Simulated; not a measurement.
# Cl6Ge2, r2SCAN: a self-consistent calculation at fixed positions

Program: an electronic-structure code (development build), plane waves with its own PAW datasets. The cell is a known structure type with other elements put in, at an estimated volume. It was generated, and needn't be a real material.

## Input

Lengths are in Å, energies in eV and positions fractional. Keys for the starting density, mixing and convergence are left out.

```yaml
crystal:
  lattice:
    - [3.062056, 5.300702, 0.0]
    - [3.062056, -5.300702, 0.0]
    - [2.041099, 0.0, -5.861228]
  atoms:
    - { symbol: Cl, position: [0.226, 0.226, 0.781] }
    - { symbol: Cl, position: [0.774, 0.774, 0.219] }
    - { symbol: Cl, position: [0.425, 0.075, 0.219] }
    - { symbol: Cl, position: [0.925, 0.575, 0.781] }
    - { symbol: Cl, position: [0.575, 0.925, 0.781] }
    - { symbol: Cl, position: [0.075, 0.425, 0.219] }
    - { symbol: Ge, position: [0.167, 0.833, 0.0] }
    - { symbol: Ge, position: [0.833, 0.167, 0.0] }
kpoints:
  mp_grid: { grid: [4, 4, 3], shift: [0.0, 0.0, 0.0] }
magnetization:
  spin_polarized: false
scf:
  occupations: { method: fermi_dirac }
  lower_state_search: "off"
hamiltonian:
  pseudopotentials: { kind: paw }
  xc: r2scan
basis:
  ecutwfc: 500
```

## Result

- Free energy: -15112.4670 eV per cell, -1889.0584 eV per atom (its zero depends on the PAW datasets)
- Energy extrapolated to zero smearing: -15112.3586 eV per cell
- Valence electrons: 70
- k-points at the start of the run: 17
- Spin: not polarised

Electrons near each atom are the smooth valence density's integral over a sphere (radii in Å: Cl 1.28, Ge 1.40). The spheres may overlap, only waves up to 11 Å⁻¹ are summed, and the values aren't ionic charges.

| Atom | Electrons |
|---|---|
| Cl 1 | 6.26 |
| Cl 2 | 6.26 |
| Cl 3 | 6.27 |
| Cl 4 | 6.27 |
| Cl 5 | 6.27 |
| Cl 6 | 6.27 |
| Ge 7 | 13.03 |
| Ge 8 | 13.03 |

Long-wave Fourier components of the smooth valence density, as its integral over the cell times exp(-iG·r), in electrons:

| h k l | d, Å | Re | Im |
|---|---|---|---|
| 0 0 1 | 5.861 | 31.2 | 0.00 |
| 1 -1 0 | 5.301 | -13.9 | 0.00 |
| 0 1 0 | 5.077 | 13.3 | 0.00 |
| 1 0 0 | 5.077 | 13.3 | 0.00 |
| 0 1 1 | 4.541 | 12.4 | 0.00 |
| 1 0 1 | 4.541 | 12.4 | 0.00 |
| 1 -1 1 | 3.931 | -11.2 | 0.00 |
| 1 -1 -1 | 3.931 | -11.2 | 0.00 |
| 0 1 -1 | 3.384 | 9.65 | 0.00 |
| 1 0 -1 | 3.384 | 9.65 | 0.00 |
| 1 1 1 | 3.017 | 17.1 | 0.00 |
| 1 -2 0 | 3.015 | -18.0 | 0.00 |
| 2 -1 0 | 3.015 | -18.0 | 0.00 |
| 0 1 2 | 2.931 | 8.63 | 0.00 |

This state isn't known to be the ground state.
